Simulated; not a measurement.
# F2As2I2, r2SCAN: a self-consistent calculation at fixed positions

Program: an electronic-structure code (development build), plane waves with its own PAW datasets. The cell is a known structure type with other elements put in, at an estimated volume. It was generated, and needn't be a real material.

## Input

Lengths are in Å, energies in eV and positions fractional. Keys for the starting density, mixing and convergence are left out.

```yaml
crystal:
  lattice:
    - [2.06954, 3.584546, 0.0]
    - [-2.06954, 3.584546, 0.0]
    - [0.0, 0.0, 12.129615]
  atoms:
    - { symbol: F, position: [0.0, 0.0, 0.35787] }
    - { symbol: F, position: [0.0, 0.0, 0.85787] }
    - { symbol: As, position: [0.33333, 0.33334, 0.4737] }
    - { symbol: As, position: [0.66667, 0.66666, 0.9737] }
    - { symbol: I, position: [0.66667, 0.66666, 0.6437] }
    - { symbol: I, position: [0.33333, 0.33334, 0.1437] }
kpoints:
  mp_grid: { grid: [5, 5, 2], shift: [0.0, 0.0, 0.5] }
magnetization:
  spin_polarized: false
scf:
  occupations: { method: fermi_dirac }
  lower_state_search: "off"
hamiltonian:
  pseudopotentials: { kind: paw }
  xc: r2scan
basis:
  ecutwfc: 500
```

## Result

- Free energy: -26398.9656 eV per cell, -4399.8276 eV per atom (its zero depends on the PAW datasets)
- Energy extrapolated to zero smearing: -26398.8652 eV per cell
- Valence electrons: 78
- k-points at the start of the run: 5
- Spin: not polarised

Electrons near each atom are the smooth valence density's integral over a sphere (radii in Å: F 0.96, As 1.40, I 1.40). The spheres may overlap, only waves up to 11 Å⁻¹ are summed, and the values aren't ionic charges.

| Atom | Electrons |
|---|---|
| F 1 | 6.56 |
| F 2 | 6.56 |
| As 3 | 13.26 |
| As 4 | 13.26 |
| I 5 | 14.89 |
| I 6 | 14.89 |

Long-wave Fourier components of the smooth valence density, as its integral over the cell times exp(-iG·r), in electrons:

| h k l | d, Å | Re | Im |
|---|---|---|---|
| 0 0 2 | 6.065 | 15.2 | -6.77 |
| 0 1 0 | 3.584 | -10.4 | 0.00 |
| 1 0 0 | 3.584 | -10.4 | 0.00 |
| 1 1 0 | 3.584 | -10.4 | 0.00 |
| 0 1 1 | 3.438 | -18.1 | 6.21 |
| 0 1 -1 | 3.438 | 18.1 | 6.21 |
| 1 0 1 | 3.438 | -18.1 | 6.21 |
| 1 0 -1 | 3.438 | 18.1 | 6.21 |
| 1 1 1 | 3.438 | 18.1 | -6.21 |
| 1 1 -1 | 3.438 | -18.1 | -6.21 |
| 0 1 2 | 3.086 | -9.53 | 17.7 |
| 0 1 -2 | 3.086 | -9.53 | -17.7 |
| 1 0 2 | 3.086 | -9.53 | 17.7 |
| 1 0 -2 | 3.086 | -9.53 | -17.7 |

This state isn't known to be the ground state.
